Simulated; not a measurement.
# O6La2MoNi, r2SCAN: a self-consistent calculation at fixed positions

Program: an electronic-structure code (development build), plane waves with its own PAW datasets. The cell is a known structure type with other elements put in, at an estimated volume. It was generated, and needn't be a real material.

## Input

Lengths are in Å, energies in eV and positions fractional. Keys for the starting density, mixing and convergence are left out.

```yaml
crystal:
  lattice:
    - [0.0, 3.9212654, 3.9212654]
    - [3.9212654, 0.0, 3.9212654]
    - [3.9212654, 3.9212654, 0.0]
  atoms:
    - { symbol: O, position: [0.736, 0.264, 0.264] }
    - { symbol: O, position: [0.264, 0.736, 0.264] }
    - { symbol: O, position: [0.264, 0.736, 0.736] }
    - { symbol: O, position: [0.736, 0.264, 0.736] }
    - { symbol: O, position: [0.264, 0.264, 0.736] }
    - { symbol: O, position: [0.736, 0.736, 0.264] }
    - { symbol: La, position: [0.25, 0.25, 0.25] }
    - { symbol: La, position: [0.75, 0.75, 0.75] }
    - { symbol: Mo, position: [0.5, 0.5, 0.5] }
    - { symbol: Ni, position: [0.0, 0.0, 0.0] }
kpoints:
  mp_grid: { grid: [4, 4, 4], shift: [0.0, 0.0, 0.0] }
magnetization:
  spin_polarized: false
scf:
  occupations: { method: fermi_dirac }
  lower_state_search: "off"
hamiltonian:
  pseudopotentials: { kind: paw }
  xc: r2scan
basis:
  ecutwfc: 500
```

## Result

- Free energy: -26761.9109 eV per cell, -2676.1911 eV per atom (its zero depends on the PAW datasets)
- Energy extrapolated to zero smearing: -26761.7413 eV per cell
- Valence electrons: 90
- k-points at the start of the run: 8
- Spin: not polarised

Electrons near each atom are the smooth valence density's integral over a sphere (radii in Å: O 0.95, La 1.40, Mo 1.40, Ni 1.38). The spheres may overlap, only waves up to 11 Å⁻¹ are summed, and the values aren't ionic charges.

| Atom | Electrons |
|---|---|
| O 1 | 5.83 |
| O 2 | 5.83 |
| O 3 | 5.83 |
| O 4 | 5.83 |
| O 5 | 5.83 |
| O 6 | 5.83 |
| La 7 | 8.09 |
| La 8 | 8.09 |
| Mo 9 | 14.77 |
| Ni 10 | 17.89 |

Long-wave Fourier components of the smooth valence density, as its integral over the cell times exp(-iG·r), in electrons:

| h k l | d, Å | Re | Im |
|---|---|---|---|
| 1 1 1 | 4.528 | 2.57 | 0.00 |
| 0 0 1 | 4.528 | 2.57 | 0.00 |
| 0 1 0 | 4.528 | 2.57 | 0.00 |
| 1 0 0 | 4.528 | 2.57 | 0.00 |
| 0 1 1 | 3.921 | 23.5 | 0.00 |
| 1 0 1 | 3.921 | 23.5 | 0.00 |
| 1 1 0 | 3.921 | 23.5 | 0.00 |
| 0 1 -1 | 2.773 | 18.7 | 0.00 |
| 1 0 -1 | 2.773 | 18.7 | 0.00 |
| 1 1 2 | 2.773 | 18.7 | 0.00 |
| 1 2 1 | 2.773 | 18.7 | 0.00 |
| 1 -1 0 | 2.773 | 18.7 | 0.00 |
| 2 1 1 | 2.773 | 18.7 | 0.00 |
| 1 2 2 | 2.365 | 6.90 | 0.00 |

This state isn't known to be the ground state.
